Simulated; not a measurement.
# Ge6Mn6Ce, r2SCAN: a self-consistent calculation at fixed positions

Program: an electronic-structure code (development build), plane waves with its own PAW datasets. The cell is a known structure type with other elements put in, at an estimated volume. It was generated, and needn't be a real material.

## Input

Lengths are in Å, energies in eV and positions fractional. Keys for the starting density, mixing and convergence are left out.

```yaml
crystal:
  lattice:
    - [5.273224, 0.0, 0.0]
    - [-2.636612, 4.566749, 0.0]
    - [0.0, 0.0, 8.251609]
  atoms:
    - { symbol: Ge, position: [0.0, 0.0, 0.166] }
    - { symbol: Ge, position: [0.0, 0.0, 0.834] }
    - { symbol: Mn, position: [0.5, 0.0, 0.252] }
    - { symbol: Mn, position: [0.5, 0.5, 0.252] }
    - { symbol: Mn, position: [0.0, 0.5, 0.252] }
    - { symbol: Mn, position: [0.0, 0.5, 0.748] }
    - { symbol: Mn, position: [0.5, 0.5, 0.748] }
    - { symbol: Mn, position: [0.5, 0.0, 0.748] }
    - { symbol: Ce, position: [0.0, 0.0, 0.5] }
    - { symbol: Ge, position: [0.3333, 0.6667, 0.0] }
    - { symbol: Ge, position: [0.6666, 0.3333, 0.0] }
    - { symbol: Ge, position: [0.3333, 0.6667, 0.5] }
    - { symbol: Ge, position: [0.6666, 0.3333, 0.5] }
kpoints:
  mp_grid: { grid: [4, 4, 2], shift: [0.0, 0.0, 0.5] }
magnetization:
  spin_polarized: false
scf:
  occupations: { method: fermi_dirac }
  lower_state_search: standard
hamiltonian:
  pseudopotentials: { kind: paw }
  xc: r2scan
basis:
  ecutwfc: 500
```

## Result

- Free energy: -55828.8979 eV per cell, -4294.5306 eV per atom (its zero depends on the PAW datasets)
- Energy extrapolated to zero smearing: -55828.4828 eV per cell
- Valence electrons: 186
- k-points at the start of the run: 7
- Spin: not polarised

Electrons near each atom are the smooth valence density's integral over a sphere (radii in Å: Ge 1.40, Mn 1.40, Ce 1.40). The spheres may overlap, only waves up to 11 Å⁻¹ are summed, and the values aren't ionic charges.

| Atom | Electrons |
|---|---|
| Ge 1 | 12.98 |
| Ge 2 | 12.98 |
| Mn 3 | 14.70 |
| Mn 4 | 14.70 |
| Mn 5 | 14.70 |
| Mn 6 | 14.70 |
| Mn 7 | 14.70 |
| Mn 8 | 14.70 |
| Ce 9 | 9.48 |
| Ge 10 | 13.02 |
| Ge 11 | 13.02 |
| Ge 12 | 13.24 |
| Ge 13 | 13.24 |

Long-wave Fourier components of the smooth valence density, as its integral over the cell times exp(-iG·r), in electrons:

| h k l | d, Å | Re | Im |
|---|---|---|---|
| 0 0 1 | 8.252 | 1.78 | 0.00 |
| 0 1 0 | 4.567 | -17.6 | 0.00 |
| 1 0 0 | 4.567 | -17.6 | -0.01 |
| 1 -1 0 | 4.567 | -17.6 | -0.01 |
| 0 0 2 | 4.126 | -32.4 | 0.00 |
| 0 1 1 | 3.996 | 4.79 | 0.00 |
| 0 1 -1 | 3.996 | 4.79 | 0.00 |
| 1 0 1 | 3.996 | 4.79 | 0.00 |
| 1 0 -1 | 3.996 | 4.79 | 0.00 |
| 1 -1 1 | 3.996 | 4.79 | 0.00 |
| 1 -1 -1 | 3.996 | 4.79 | 0.00 |
| 0 1 2 | 3.061 | -3.42 | 0.00 |
| 0 1 -2 | 3.061 | -3.42 | 0.00 |
| 1 0 2 | 3.061 | -3.43 | -0.01 |

This state isn't known to be the ground state.
